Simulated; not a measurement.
# S2TlCo2, PBE: a self-consistent calculation at fixed positions

Program: an electronic-structure code (development build), plane waves with its own PAW datasets. The cell is strained, with displaced atoms. It was generated, and needn't be a real material.

## Input

Lengths are in Å, energies in eV and positions fractional. Keys for the starting density, mixing and convergence are left out.

```yaml
crystal:
  lattice:
    - [0.035369, 3.751326, -0.043229]
    - [3.667089, 0.035369, -0.094462]
    - [2.014801, 1.968204, -6.362951]
  atoms:
    - { symbol: S, position: [0.361658, 0.358979, 0.308526] }
    - { symbol: S, position: [0.664574, 0.68997, 0.684785] }
    - { symbol: Tl, position: [0.010844, 0.974682, 0.00515] }
    - { symbol: Co, position: [0.765162, 0.243313, 0.50049] }
    - { symbol: Co, position: [0.245487, 0.736231, 0.505613] }
kpoints:
  mp_grid: { grid: [5, 5, 3], shift: [0.0, 0.5, 0.5] }
magnetization:
  spin_polarized: false
scf:
  occupations: { method: fermi_dirac }
  lower_state_search: "off"
hamiltonian:
  pseudopotentials: { kind: paw }
  xc: pbe
basis:
  ecutwfc: 420
```

## Result

- Free energy: -23502.0079 eV per cell, -4700.4016 eV per atom (its zero depends on the PAW datasets)
- Energy extrapolated to zero smearing: -23501.9083 eV per cell
- Valence electrons: 59
- k-points at the start of the run: 38
- Spin: not polarised

Electrons near each atom are the smooth valence density's integral over a sphere (radii in Å: S 1.32, Tl 1.40, Co 1.39). The spheres may overlap, only waves up to 11 Å⁻¹ are summed, and the values aren't ionic charges.

| Atom | Electrons |
|---|---|
| S 1 | 5.62 |
| S 2 | 5.80 |
| Tl 3 | 11.18 |
| Co 4 | 17.41 |
| Co 5 | 17.30 |

Long-wave Fourier components of the smooth valence density, as the integral over the cell of the density times exp(-iG·r), in electrons:

| h k l | d, Å | Re | Im |
|---|---|---|---|
| 0 0 1 | 6.287 | -24.2 | 0.17 |
| 1 0 1 | 3.616 | 3.29 | -0.54 |
| 1 0 0 | 3.571 | 5.93 | -0.29 |
| 0 1 1 | 3.566 | 4.19 | 1.56 |
| 0 1 0 | 3.469 | 4.02 | 1.70 |
| 0 0 2 | 3.143 | 29.0 | -1.64 |
| 0 1 2 | 2.831 | 11.2 | 0.11 |
| 1 0 2 | 2.827 | 11.7 | -1.08 |
| 1 0 -1 | 2.764 | 8.68 | -0.65 |
| 0 1 -1 | 2.690 | 10.9 | 0.50 |
| 1 1 1 | 2.644 | -13.5 | -0.84 |
| 1 -1 0 | 2.597 | -13.6 | 1.27 |
| 1 1 2 | 2.485 | 26.9 | 0.24 |
| 1 -1 -1 | 2.418 | 26.3 | -2.84 |

This state isn't known to be the ground state. Spin polarisation was switched off, and a magnetic state may lie much lower.
